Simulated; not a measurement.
# IMn2Na3O6, PBE: a self-consistent calculation at fixed positions

Program: an electronic-structure code (development build), plane waves with its own PAW datasets. The cell is a known structure type with other elements put in, then strained and with its atoms displaced. It was generated, and needn't be a real material.

## Input

Lengths are in Å, energies in eV and positions fractional. Keys for the starting density, mixing and convergence are left out.

```yaml
crystal:
  lattice:
    - [2.836361, 4.731879, 0.060428]
    - [2.859278, -4.745145, 0.025778]
    - [1.842746, -0.024219, -5.525381]
  atoms:
    - { symbol: I, position: [0.027573, 0.007953, 0.978866] }
    - { symbol: Mn, position: [0.665507, 0.336236, 0.000888] }
    - { symbol: Mn, position: [0.361576, 0.692619, 0.980729] }
    - { symbol: Na, position: [0.546438, 0.515017, 0.505034] }
    - { symbol: Na, position: [0.82696, 0.199266, 0.467288] }
    - { symbol: Na, position: [0.112824, 0.834771, 0.512142] }
    - { symbol: O, position: [0.600018, 0.932318, 0.221727] }
    - { symbol: O, position: [0.052568, 0.363778, 0.839405] }
    - { symbol: O, position: [0.329724, 0.032328, 0.76778] }
    - { symbol: O, position: [0.934583, 0.691568, 0.200044] }
    - { symbol: O, position: [0.771954, 0.765376, 0.802993] }
    - { symbol: O, position: [0.279554, 0.287139, 0.195879] }
kpoints:
  mp_grid: { grid: [4, 4, 3], shift: [0.0, 0.0, 0.5] }
magnetization:
  spin_polarized: false
scf:
  occupations: { method: fermi_dirac }
  lower_state_search: "off"
hamiltonian:
  pseudopotentials: { kind: paw }
  xc: pbe
basis:
  ecutwfc: 420
```

## Result

- Free energy: -23166.0652 eV per cell, -1930.5054 eV per atom (its zero depends on the PAW datasets)
- Energy extrapolated to zero smearing: -23165.8495 eV per cell
- Valence electrons: 110
- k-points at the start of the run: 26
- Spin: not polarised

Electrons near each atom are the smooth valence density's integral over a sphere (radii in Å: I 1.40, Mn 1.40, Na 1.40, O 0.95). The spheres may overlap, only waves up to 11 Å⁻¹ are summed, and the values aren't ionic charges.

| Atom | Electrons |
|---|---|
| I 1 | 16.17 |
| Mn 2 | 14.27 |
| Mn 3 | 14.27 |
| Na 4 | 8.39 |
| Na 5 | 8.32 |
| Na 6 | 8.58 |
| O 7 | 5.55 |
| O 8 | 5.71 |
| O 9 | 5.77 |
| O 10 | 5.83 |
| O 11 | 5.70 |
| O 12 | 5.59 |

Long-wave Fourier components of the smooth valence density, as its integral over the cell times exp(-iG·r), in electrons:

| h k l | d, Å | Re | Im |
|---|---|---|---|
| 0 0 1 | 5.553 | 26.4 | 1.94 |
| 1 -1 0 | 4.738 | 6.38 | -5.98 |
| 0 1 0 | 4.716 | 4.77 | 2.61 |
| 1 0 0 | 4.707 | 3.11 | 1.88 |
| 0 1 1 | 4.185 | -0.11 | 1.20 |
| 1 0 1 | 4.159 | 3.54 | -1.66 |
| 1 -1 -1 | 3.617 | -0.38 | 1.96 |
| 1 -1 1 | 3.591 | 2.26 | 4.21 |
| 1 0 -1 | 3.205 | -5.19 | -6.94 |
| 0 1 -1 | 3.199 | 2.74 | -1.58 |
| 1 1 1 | 2.795 | 13.2 | -1.10 |
| 0 0 2 | 2.776 | 26.7 | 6.60 |
| 1 -2 0 | 2.733 | 2.83 | -5.69 |
| 0 1 2 | 2.731 | -3.66 | -1.06 |

This state isn't known to be the ground state.
